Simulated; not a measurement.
# Sm2Ir4, r2SCAN: a self-consistent calculation at fixed positions

Program: an electronic-structure code (development build), plane waves with its own PAW datasets. The cell is a known structure type with other elements put in, then strained and with its atoms displaced. It was generated, and needn't be a real material.

## Input

Lengths are in Å, energies in eV and positions fractional. Keys for the starting density, mixing and convergence are left out.

```yaml
crystal:
  lattice:
    - [0.057194, 3.888951, 3.805912]
    - [3.805433, 0.123224, 3.739882]
    - [3.892229, 3.909717, 0.036427]
  atoms:
    - { symbol: Sm, position: [0.968817, 0.042378, 0.989326] }
    - { symbol: Sm, position: [0.232633, 0.233636, 0.256137] }
    - { symbol: Ir, position: [0.606012, 0.583455, 0.687431] }
    - { symbol: Ir, position: [0.13908, 0.596568, 0.629892] }
    - { symbol: Ir, position: [0.595709, 0.612906, 0.156277] }
    - { symbol: Ir, position: [0.611175, 0.109263, 0.632272] }
kpoints:
  mp_grid: { grid: [4, 4, 4], shift: [0.5, 0.5, 0.0] }
magnetization:
  spin_polarized: false
scf:
  occupations: { method: fermi_dirac }
  lower_state_search: standard
hamiltonian:
  pseudopotentials: { kind: paw }
  xc: r2scan
basis:
  ecutwfc: 500
```

## Result

- Free energy: -64305.3054 eV per cell, -10717.5509 eV per atom (its zero depends on the PAW datasets)
- Energy extrapolated to zero smearing: -64305.0921 eV per cell
- Valence electrons: 100
- k-points at the start of the run: 32
- Spin: not polarised

Electrons near each atom are the smooth valence density's integral over a sphere (radii in Å: Sm 1.40, Ir 1.40). The spheres may overlap, only waves up to 11 Å⁻¹ are summed, and the values aren't ionic charges.

| Atom | Electrons |
|---|---|
| Sm 1 | 13.87 |
| Sm 2 | 13.81 |
| Ir 3 | 16.15 |
| Ir 4 | 16.20 |
| Ir 5 | 16.18 |
| Ir 6 | 16.18 |

Long-wave Fourier components of the smooth valence density, as its integral over the cell times exp(-iG·r), in electrons:

| h k l | d, Å | Re | Im |
|---|---|---|---|
| 1 1 1 | 4.474 | -6.34 | -9.67 |
| 0 0 1 | 4.417 | -4.43 | 9.71 |
| 1 0 0 | 4.388 | -10.1 | 4.66 |
| 0 1 0 | 4.286 | -9.49 | -0.32 |
| 1 0 1 | 3.835 | -1.53 | 2.40 |
| 0 1 1 | 3.818 | 0.82 | -2.68 |
| 1 1 0 | 3.754 | 4.47 | -1.96 |
| 1 1 2 | 2.758 | 16.4 | 7.57 |
| 2 1 1 | 2.720 | 14.5 | 7.20 |
| 1 0 -1 | 2.688 | 14.5 | 4.83 |
| 1 2 1 | 2.665 | 14.7 | -0.95 |
| 1 -1 0 | 2.656 | 14.4 | 5.58 |
| 0 1 -1 | 2.647 | 12.9 | 2.05 |
| 2 1 2 | 2.347 | 15.7 | -17.5 |

This state isn't known to be the ground state.
